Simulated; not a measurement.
# Mn2Cr2F9O, PBE: a self-consistent calculation at fixed positions

Program: an electronic-structure code (development build), plane waves with its own PAW datasets. The cell is a crystal's, with a point defect. It was generated, and needn't be a real material.

## Input

Lengths are in Å, energies in eV and positions fractional. Keys for the starting density, mixing and convergence are left out.

```yaml
crystal:
  lattice:
    - [4.239002, 2.999383, -0.002098]
    - [4.37892, -3.190344, 0.010693]
    - [3.178075, -0.057019, -6.605865]
  atoms:
    - { symbol: Mn, position: [0.522455, 0.472615, 0.757614] }
    - { symbol: Mn, position: [0.467024, 0.534086, 0.243874] }
    - { symbol: Cr, position: [0.008067, 0.996429, 0.995655] }
    - { symbol: Cr, position: [0.000833, 0.000137, 0.494057] }
    - { symbol: F, position: [0.920176, 0.084513, 0.743363] }
    - { symbol: F, position: [0.073354, 0.924572, 0.251369] }
    - { symbol: F, position: [0.720543, 0.310935, 0.029855] }
    - { symbol: O, position: [0.692892, 0.285563, 0.465424] }
    - { symbol: F, position: [0.278668, 0.693528, 0.961703] }
    - { symbol: F, position: [0.304182, 0.724511, 0.53373] }
    - { symbol: F, position: [0.734955, 0.79533, 0.117735] }
    - { symbol: F, position: [0.205946, 0.291438, 0.369081] }
    - { symbol: F, position: [0.272247, 0.198093, 0.873895] }
    - { symbol: F, position: [0.792766, 0.730758, 0.622578] }
kpoints:
  mp_grid: { grid: [4, 4, 3], shift: [0.5, 0.0, 0.0] }
magnetization:
  spin_polarized: false
scf:
  occupations: { method: fermi_dirac }
  lower_state_search: "off"
hamiltonian:
  pseudopotentials: { kind: paw }
  xc: pbe
basis:
  ecutwfc: 420
```

## Result

- Free energy: -22392.6105 eV per cell, -1599.4722 eV per atom (its zero depends on the PAW datasets)
- Energy extrapolated to zero smearing: -22392.2027 eV per cell
- Valence electrons: 127
- k-points at the start of the run: 24
- Spin: not polarised

Electrons near each atom are the smooth valence density's integral over a sphere (radii in Å: Mn 1.40, Cr 1.40, F 0.96, O 0.95). The spheres may overlap, only waves up to 11 Å⁻¹ are summed, and the values aren't ionic charges.

| Atom | Electrons |
|---|---|
| Mn 1 | 14.11 |
| Mn 2 | 14.18 |
| Cr 3 | 14.87 |
| Cr 4 | 14.77 |
| F 5 | 6.75 |
| F 6 | 6.77 |
| F 7 | 6.71 |
| O 8 | 5.53 |
| F 9 | 6.74 |
| F 10 | 6.73 |
| F 11 | 6.72 |
| F 12 | 6.71 |
| F 13 | 6.73 |
| F 14 | 6.71 |

Long-wave Fourier components of the smooth valence density, as its integral over the cell times exp(-iG·r), in electrons:

| h k l | d, Å | Re | Im |
|---|---|---|---|
| 0 0 1 | 6.609 | 1.98 | 0.38 |
| 0 1 0 | 4.940 | 4.09 | 1.69 |
| 1 0 0 | 4.742 | 5.08 | -2.01 |
| 0 1 1 | 4.602 | 6.11 | -0.16 |
| 1 0 1 | 4.458 | -8.10 | -0.42 |
| 1 1 1 | 4.244 | 2.07 | -0.10 |
| 1 1 0 | 3.882 | 55.1 | 0.12 |
| 0 1 -1 | 3.524 | -4.05 | -1.18 |
| 1 0 -1 | 3.442 | 1.76 | 1.14 |
| 1 1 2 | 3.324 | 7.35 | 0.37 |
| 0 0 2 | 3.304 | 6.51 | 1.30 |
| 0 1 2 | 3.174 | 46.3 | 1.93 |
| 1 0 2 | 3.132 | 46.9 | 0.94 |
| 1 -1 0 | 3.092 | 46.2 | 0.93 |

This state isn't known to be the ground state.
